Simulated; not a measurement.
# Zr2Se2Si2, Hartree-Fock: a self-consistent calculation at fixed positions

Program: an electronic-structure code (development build), plane waves with its own PAW datasets. The cell is a known structure type with other elements put in, at an estimated volume. It was generated, and needn't be a real material.

## Input

Lengths are in Å, energies in eV and positions fractional. Keys for the starting density, mixing and convergence are left out.

```yaml
crystal:
  lattice:
    - [3.598163, 0.0, 0.0]
    - [0.0, 3.598163, 0.0]
    - [0.0, 0.0, 9.252808]
  atoms:
    - { symbol: Zr, position: [0.25, 0.25, 0.7238] }
    - { symbol: Zr, position: [0.75, 0.75, 0.2762] }
    - { symbol: Se, position: [0.25, 0.25, 0.1399] }
    - { symbol: Se, position: [0.75, 0.75, 0.8601] }
    - { symbol: Si, position: [0.75, 0.25, 0.5] }
    - { symbol: Si, position: [0.25, 0.75, 0.5] }
kpoints:
  mp_grid: { grid: [3, 3, 1], shift: [0, 0, 0] }
magnetization:
  spin_polarized: false
scf:
  occupations: { method: fermi_dirac }
hamiltonian:
  pseudopotentials: { kind: paw }
  xc: hf
basis:
  ecutwfc: 420
```

## Result

The hybrid ran on the mesh above. Its free energy and density were then corrected to a 5×5×2 mesh, by adding the change that a PBE run showed between the two meshes.

- Free energy: -20386.3308 eV per cell, -3397.7218 eV per atom (its zero depends on the PAW datasets)
- Valence electrons: 64
- k-points at the start of the run: 3
- Spin: not polarised

Electrons near each atom are the smooth valence density's integral over a sphere (radii in Å: Zr 1.40, Se 1.40, Si 1.40). The spheres may overlap, only waves up to 11 Å⁻¹ are summed, and the values aren't ionic charges.

| Atom | Electrons |
|---|---|
| Zr 1 | 9.74 |
| Zr 2 | 9.74 |
| Se 3 | 15.20 |
| Se 4 | 15.20 |
| Si 5 | 3.71 |
| Si 6 | 3.71 |

Long-wave Fourier components of the smooth valence density, as its integral over the cell times exp(-iG·r), in electrons:

| h k l | d, Å | Re | Im |
|---|---|---|---|
| 0 0 1 | 9.253 | 8.89 | 0.00 |
| 0 0 2 | 4.626 | -16.2 | 0.00 |
| 0 1 1 | 3.353 | -5.36 | 0.00 |
| 0 1 -1 | 3.353 | 5.36 | 0.00 |
| 1 0 1 | 3.353 | -5.36 | 0.00 |
| 1 0 -1 | 3.353 | 5.36 | 0.00 |
| 0 0 3 | 3.084 | -15.8 | 0.00 |
| 0 1 2 | 2.840 | -24.4 | 0.00 |
| 0 1 -2 | 2.840 | 24.4 | 0.00 |
| 1 0 2 | 2.840 | -24.4 | 0.00 |
| 1 0 -2 | 2.840 | 24.4 | 0.00 |
| 1 1 0 | 2.544 | -27.2 | 0.00 |
| 1 -1 0 | 2.544 | 27.2 | 0.00 |
| 1 1 1 | 2.453 | -11.5 | 0.00 |

This state isn't known to be the ground state.
